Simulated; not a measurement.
# V4C3, r2SCAN: a self-consistent calculation at fixed positions

Program: an electronic-structure code (development build), plane waves with its own PAW datasets. The cell is a known structure type with other elements put in, at an estimated volume. It was generated, and needn't be a real material.

## Input

Lengths are in Å, energies in eV and positions fractional. Keys for the starting density, mixing and convergence are left out.

```yaml
crystal:
  lattice:
    - [0.0, -1.69872907, 2.86637714]
    - [0.65116494, -1.56896054, -2.86637714]
    - [8.52451134, 0.0, 0.0]
  atoms:
    - { symbol: V, position: [0.295, 0.59, 0.115], spin: 2.0 }
    - { symbol: C, position: [0.219, 0.438, 0.343] }
    - { symbol: V, position: [0.871, 0.742, 0.387], spin: 2.0 }
    - { symbol: V, position: [0.704, 0.408, 0.888], spin: 2.0 }
    - { symbol: C, position: [0.783, 0.566, 0.651] }
    - { symbol: C, position: [0.0, 0.0, 0.0] }
    - { symbol: V, position: [0.131, 0.262, 0.607], spin: 2.0 }
kpoints:
  mp_grid: { grid: [6, 6, 2], shift: [0.0, 0.0, 0.0] }
magnetization:
  spin_polarized: true
scf:
  occupations: { method: fermi_dirac }
hamiltonian:
  pseudopotentials: { kind: paw }
  xc: r2scan
basis:
  ecutwfc: 500
```

## Result

- Free energy: -12425.4428 eV per cell, -1775.0633 eV per atom (its zero depends on the PAW datasets)
- Energy extrapolated to zero smearing: -12425.3521 eV per cell
- Valence electrons: 64
- k-points at the start of the run: 26
- Spin: collinear, with every site's spin moment under 0.01 μB

Electrons near each atom are the smooth valence density's integral over a sphere (radii in Å: V 1.40, C 1.06). The spheres may overlap, only waves up to 11 Å⁻¹ are summed, and the values aren't ionic charges.

| Atom | Electrons |
|---|---|
| V 1 | 12.71 |
| C 2 | 4.19 |
| V 3 | 12.96 |
| V 4 | 12.61 |
| C 5 | 4.14 |
| C 6 | 3.88 |
| V 7 | 12.95 |

Long-wave Fourier components of the smooth valence density, as the integral over the cell of the density times exp(-iG·r), in electrons:

| h k l | d, Å | Re | Im |
|---|---|---|---|
| 0 0 1 | 8.305 | -0.87 | -0.61 |
| 0 0 2 | 4.152 | 7.59 | 0.00 |
| 0 1 1 | 2.866 | 9.71 | 0.10 |
| 1 0 0 | 2.866 | 9.71 | -0.10 |
| 1 -1 0 | 2.866 | 9.71 | 0.10 |
| 1 -1 -1 | 2.811 | -16.3 | -0.01 |
| 0 1 0 | 2.811 | -16.3 | -0.01 |
| 1 0 1 | 2.811 | -16.3 | 0.01 |
| 0 0 3 | 2.768 | 5.64 | 0.92 |
| 0 1 2 | 2.618 | -3.74 | -0.38 |
| 1 0 -1 | 2.618 | -3.74 | 0.38 |
| 1 -1 1 | 2.618 | -3.74 | -0.38 |
| 1 -1 -2 | 2.497 | -17.4 | -0.08 |
| 0 1 -1 | 2.497 | -17.4 | -0.08 |

This state isn't known to be the ground state.
